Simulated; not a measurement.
# O2Zn2, r2SCAN: a self-consistent calculation at fixed positions

Program: an electronic-structure code (development build), plane waves with its own PAW datasets. The cell is a slab in vacuum. It was generated, and needn't be a real material.

## Input

Lengths are in Å, energies in eV and positions fractional. Keys for the starting density, mixing and convergence are left out.

```yaml
crystal:
  lattice:
    - [3.325318, 0.0, 0.0]
    - [0.002808, -3.336014, 0.0]
    - [0.0, 0.0, 16.529767]
  atoms:
    - { symbol: O, position: [0.875003, 0.643969, 0.097715] }
    - { symbol: O, position: [0.39029, 0.082598, 0.259979] }
    - { symbol: Zn, position: [0.899822, 0.121473, 0.029072] }
    - { symbol: Zn, position: [0.354085, 0.61684, 0.181139] }
kpoints:
  mp_grid: { grid: [5, 5, 1], shift: [0.0, 0.5, 0.0] }
magnetization:
  spin_polarized: false
scf:
  occupations: { method: fermi_dirac, width: 0.0196 }
  lower_state_search: "off"
hamiltonian:
  pseudopotentials: { kind: paw }
  xc: r2scan
basis:
  ecutwfc: 500
```

## Result

- Free energy: -7784.2392 eV per cell, -1946.0598 eV per atom (its zero depends on the PAW datasets)
- Energy extrapolated to zero smearing: -7784.2362 eV per cell
- Valence electrons: 36
- k-points at the start of the run: 13
- Spin: not polarised

Electrons near each atom are the smooth valence density's integral over a sphere (radii in Å: O 0.95, Zn 1.40). The spheres may overlap, only waves up to 11 Å⁻¹ are summed, and the values aren't ionic charges.

| Atom | Electrons |
|---|---|
| O 1 | 5.61 |
| O 2 | 5.35 |
| Zn 3 | 11.09 |
| Zn 4 | 11.12 |

Long-wave Fourier components of the smooth valence density, as its integral over the cell times exp(-iG·r), in electrons:

| h k l | d, Å | Re | Im |
|---|---|---|---|
| 0 0 1 | 16.530 | 20.9 | -22.3 |
| 0 0 2 | 8.265 | -0.66 | -17.2 |
| 0 0 3 | 5.510 | -1.53 | -2.60 |
| 0 0 4 | 4.132 | 6.55 | -1.57 |
| 0 1 0 | 3.336 | 0.92 | 1.28 |
| 1 0 0 | 3.325 | 1.48 | -1.44 |
| 0 0 5 | 3.306 | 6.51 | -6.81 |
| 0 1 1 | 3.270 | 4.86 | 2.13 |
| 0 1 -1 | 3.270 | -3.25 | -2.63 |
| 1 0 1 | 3.260 | 1.26 | 10.3 |
| 1 0 -1 | 3.260 | 14.1 | -0.17 |
| 0 1 2 | 3.094 | 10.9 | 0.04 |
| 0 1 -2 | 3.094 | -0.97 | -11.5 |
| 1 0 2 | 3.085 | 14.4 | 11.0 |

This state isn't known to be the ground state.
